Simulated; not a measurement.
# PdRb2Cl5, PBE with spin-orbit coupling: a self-consistent calculation at fixed positions

Program: an electronic-structure code (development build), plane waves with its own PAW datasets. The cell is a crystal's, with a point defect. It was generated, and needn't be a real material.

## Input

Lengths are in Å, energies in eV and positions fractional. Keys for the starting density, mixing and convergence are left out.

```yaml
crystal:
  lattice:
    - [-0.106554, 5.107679, 4.999989]
    - [5.022218, -0.088467, 4.981903]
    - [4.930656, 4.998029, 0.003096]
  atoms:
    - { symbol: Pd, position: [0.988391, 0.006364, 0.947896], spin: 1, spin_axis: [-0.01491, 0.71452, 0.69946] }
    - { symbol: Rb, position: [0.2593, 0.216253, 0.288319] }
    - { symbol: Rb, position: [0.736414, 0.73585, 0.71554] }
    - { symbol: Cl, position: [0.249236, 0.760579, 0.218631] }
    - { symbol: Cl, position: [0.222648, 0.765371, 0.752569] }
    - { symbol: Cl, position: [0.746829, 0.258899, 0.749385] }
    - { symbol: Cl, position: [0.305053, 0.210922, 0.768496] }
    - { symbol: Cl, position: [0.778464, 0.757613, 0.198577] }
kpoints:
  mp_grid: { grid: [3, 3, 3], shift: [0.0, 0.0, 0.0] }
magnetization:
  noncollinear: true
  spin_orbit: true
scf:
  occupations: { method: fermi_dirac }
hamiltonian:
  pseudopotentials: { kind: paw_fr }
  xc: pbe
basis:
  ecutwfc: 420
```

## Result

- Free energy: -18916.6320 eV per cell, -2364.5790 eV per atom (its zero depends on the PAW datasets)
- Energy extrapolated to zero smearing: -18916.5825 eV per cell
- Valence electrons: 71
- k-points at the start of the run: 27
- Spin: spinor wavefunctions
- Total spin moment of the cell: about (-0.8, 0.0, 0.0) μB

Electrons near each atom are the smooth valence density's integral over a sphere (radii in Å: Pd 1.40, Rb 1.40, Cl 1.28). The spheres may overlap, only waves up to 11 Å⁻¹ are summed, and the values aren't ionic charges. The spin moments are the program's own, under a smooth weight round each atom that overlaps its neighbours', so an atom can show some of a neighbour's spin and they needn't add up to the total.

| Atom | Electrons | Spin moment (x, y, z), μB |
|---|---|---|
| Pd 1 | 17.28 | -0.35, -0.01, 0.01 |
| Rb 2 | 7.44 | 0.00, 0.00, 0.00 |
| Rb 3 | 7.44 | 0.00, 0.00, 0.00 |
| Cl 4 | 6.11 | -0.04, 0.00, 0.00 |
| Cl 5 | 6.26 | -0.16, 0.00, 0.00 |
| Cl 6 | 6.23 | -0.05, -0.01, 0.00 |
| Cl 7 | 6.12 | -0.01, 0.00, 0.00 |
| Cl 8 | 6.20 | -0.03, 0.00, 0.00 |

Long-wave Fourier components of the smooth valence density, as its integral over the cell times exp(-iG·r), in electrons:

| h k l | d, Å | Re | Im |
|---|---|---|---|
| 1 0 0 | 5.906 | 14.6 | -4.66 |
| 0 1 0 | 5.878 | 18.9 | 5.64 |
| 1 1 1 | 5.744 | 16.7 | 11.9 |
| 0 0 1 | 5.739 | 15.4 | 11.4 |
| 1 0 1 | 5.094 | 6.29 | 3.80 |
| 0 1 1 | 5.027 | 18.2 | 5.81 |
| 1 1 0 | 4.989 | 7.78 | 0.06 |
| 1 -1 0 | 3.650 | 18.0 | -4.79 |
| 2 1 1 | 3.572 | 8.73 | 10.2 |
| 0 1 -1 | 3.557 | 9.26 | -2.01 |
| 1 0 -1 | 3.546 | 18.7 | -1.50 |
| 1 2 1 | 3.536 | 17.2 | 6.82 |
| 1 1 2 | 3.510 | 14.0 | 8.33 |
| 2 0 1 | 3.100 | 11.7 | 2.99 |

This state isn't known to be the ground state.
